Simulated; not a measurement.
# CsP3Zn4, a composed functional: a self-consistent calculation at fixed positions

Program: an electronic-structure code (development build), plane waves with its own PAW datasets. The cell is a known structure type with other elements put in, at an estimated volume, with no exact symmetry. It was generated, and needn't be a real material.

## Input

Lengths are in Å, energies in eV and positions fractional. Keys for the starting density, mixing and convergence are left out.

```yaml
crystal:
  lattice:
    - [3.96239259, -0.01077667, -0.08926745]
    - [-0.01077667, 3.87137823, 0.01699702]
    - [-0.22577635, 0.04298942, 10.39226014]
  atoms:
    - { symbol: Cs, position: [0.996772, 0.998918, 0.494844] }
    - { symbol: P, position: [0.496299, 0.483522, 0.279113] }
    - { symbol: P, position: [0.465404, 0.490649, 0.731054] }
    - { symbol: P, position: [0.014355, 0.008728, 0.999349] }
    - { symbol: Zn, position: [0.974075, 0.50528, 0.151789] }
    - { symbol: Zn, position: [0.490664, 0.005263, 0.15418] }
    - { symbol: Zn, position: [0.981298, 0.503911, 0.839345] }
    - { symbol: Zn, position: [0.491849, 0.011118, 0.834567] }
kpoints:
  mp_grid: { grid: [5, 5, 2], shift: [0.5, 0.0, 0.0] }
magnetization:
  spin_polarized: false
scf:
  occupations: { method: fermi_dirac }
  lower_state_search: "off"
hamiltonian:
  pseudopotentials: { kind: paw }
  xc: { exchange: { b88: 0.36, rpbe: 0.64 }, correlation: lda }
basis:
  ecutwfc: 420
```

## Result

- Free energy: -21508.7872 eV per cell, -2688.5984 eV per atom (its zero depends on the PAW datasets)
- Energy extrapolated to zero smearing: -21508.7863 eV per cell
- Valence electrons: 72
- k-points at the start of the run: 26
- Spin: not polarised

Electrons near each atom are the smooth valence density's integral over a sphere (radii in Å: Cs 1.40, P 1.39, Zn 1.40). The spheres may overlap, only waves up to 11 Å⁻¹ are summed, and the values aren't ionic charges.

| Atom | Electrons |
|---|---|
| Cs 1 | 6.74 |
| P 2 | 4.75 |
| P 3 | 4.99 |
| P 4 | 4.81 |
| Zn 5 | 11.48 |
| Zn 6 | 11.54 |
| Zn 7 | 11.58 |
| Zn 8 | 11.66 |

Long-wave Fourier components of the smooth valence density, as its integral over the cell times exp(-iG·r), in electrons:

| h k l | d, Å | Re | Im |
|---|---|---|---|
| 0 0 1 | 10.384 | 20.4 | 0.57 |
| 0 0 2 | 5.192 | -14.2 | -0.20 |
| 1 0 0 | 3.959 | 1.44 | 0.74 |
| 0 1 0 | 3.871 | 1.49 | -1.03 |
| 1 0 -1 | 3.755 | -1.30 | 0.77 |
| 1 0 1 | 3.646 | 0.35 | 0.54 |
| 0 1 1 | 3.637 | -0.81 | -0.43 |
| 0 1 -1 | 3.618 | -1.31 | -0.18 |
| 0 0 3 | 3.461 | -34.8 | -3.91 |
| 1 0 -2 | 3.218 | 10.3 | -0.31 |
| 0 1 2 | 3.116 | 8.85 | 0.26 |
| 0 1 -2 | 3.091 | 7.93 | 0.62 |
| 1 0 2 | 3.083 | 9.88 | 0.02 |
| 1 -1 0 | 2.775 | -24.7 | -4.36 |

This state isn't known to be the ground state.
